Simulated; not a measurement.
# WCaF6, PBEsol: a self-consistent calculation at fixed positions

Program: an electronic-structure code (development build), plane waves with its own PAW datasets. The cell is a known structure type with other elements put in, then strained and with its atoms displaced. It was generated, and needn't be a real material.

## Input

Lengths are in Å, energies in eV and positions fractional. Keys for the starting density, mixing and convergence are left out.

```yaml
crystal:
  lattice:
    - [2.773465, 4.756291, 0.003041]
    - [-2.738442, 4.73607, -0.013772]
    - [0.003191, -3.169598, 4.854287]
  atoms:
    - { symbol: W, position: [0.995428, 0.033729, 0.023836] }
    - { symbol: Ca, position: [0.508389, 0.4697, 0.520728] }
    - { symbol: F, position: [0.24407, 0.669551, 0.82285] }
    - { symbol: F, position: [0.934698, 0.248901, 0.798954] }
    - { symbol: F, position: [0.642321, 0.890245, 0.775652] }
    - { symbol: F, position: [0.813183, 0.386695, 0.219075] }
    - { symbol: F, position: [0.012424, 0.748013, 0.197104] }
    - { symbol: F, position: [0.387756, 0.053382, 0.228311] }
kpoints:
  mp_grid: { grid: [4, 4, 4], shift: [0.0, 0.5, 0.0] }
magnetization:
  spin_polarized: false
scf:
  occupations: { method: cold, width: 0.1384 }
  lower_state_search: "off"
hamiltonian:
  pseudopotentials: { kind: paw }
  xc: pbesol
basis:
  ecutwfc: 420
```

## Result

- Free energy: -16857.3161 eV per cell, -2107.1645 eV per atom (its zero depends on the PAW datasets)
- Energy extrapolated to zero smearing: -16857.2947 eV per cell
- Valence electrons: 66
- k-points at the start of the run: 32
- Spin: not polarised

Electrons near each atom are the smooth valence density's integral over a sphere (radii in Å: W 1.40, Ca 1.40, F 0.96). The spheres may overlap, only waves up to 11 Å⁻¹ are summed, and the values aren't ionic charges.

| Atom | Electrons |
|---|---|
| W 1 | 13.24 |
| Ca 2 | 8.38 |
| F 3 | 6.74 |
| F 4 | 6.74 |
| F 5 | 6.69 |
| F 6 | 6.81 |
| F 7 | 6.65 |
| F 8 | 6.74 |

Long-wave Fourier components of the smooth valence density, as its integral over the cell times exp(-iG·r), in electrons:

| h k l | d, Å | Re | Im |
|---|---|---|---|
| 0 0 1 | 4.851 | 12.9 | -1.01 |
| 1 0 0 | 4.548 | 8.83 | 3.00 |
| 1 1 -1 | 4.515 | 5.61 | -6.48 |
| 0 1 0 | 4.508 | 5.77 | 0.05 |
| 0 1 -1 | 3.990 | 17.7 | 2.80 |
| 1 0 -1 | 3.988 | 19.3 | 3.11 |
| 1 1 0 | 3.971 | 13.9 | -3.79 |
| 1 0 1 | 2.901 | 14.4 | -4.03 |
| 1 1 -2 | 2.890 | 14.0 | 2.81 |
| 0 1 1 | 2.880 | 8.73 | 0.43 |
| 1 -1 0 | 2.756 | -2.82 | 0.71 |
| 2 1 -1 | 2.753 | -4.72 | -0.72 |
| 1 2 -1 | 2.735 | -1.18 | 0.07 |
| 0 1 -2 | 2.489 | -1.64 | -2.00 |

This state isn't known to be the ground state.
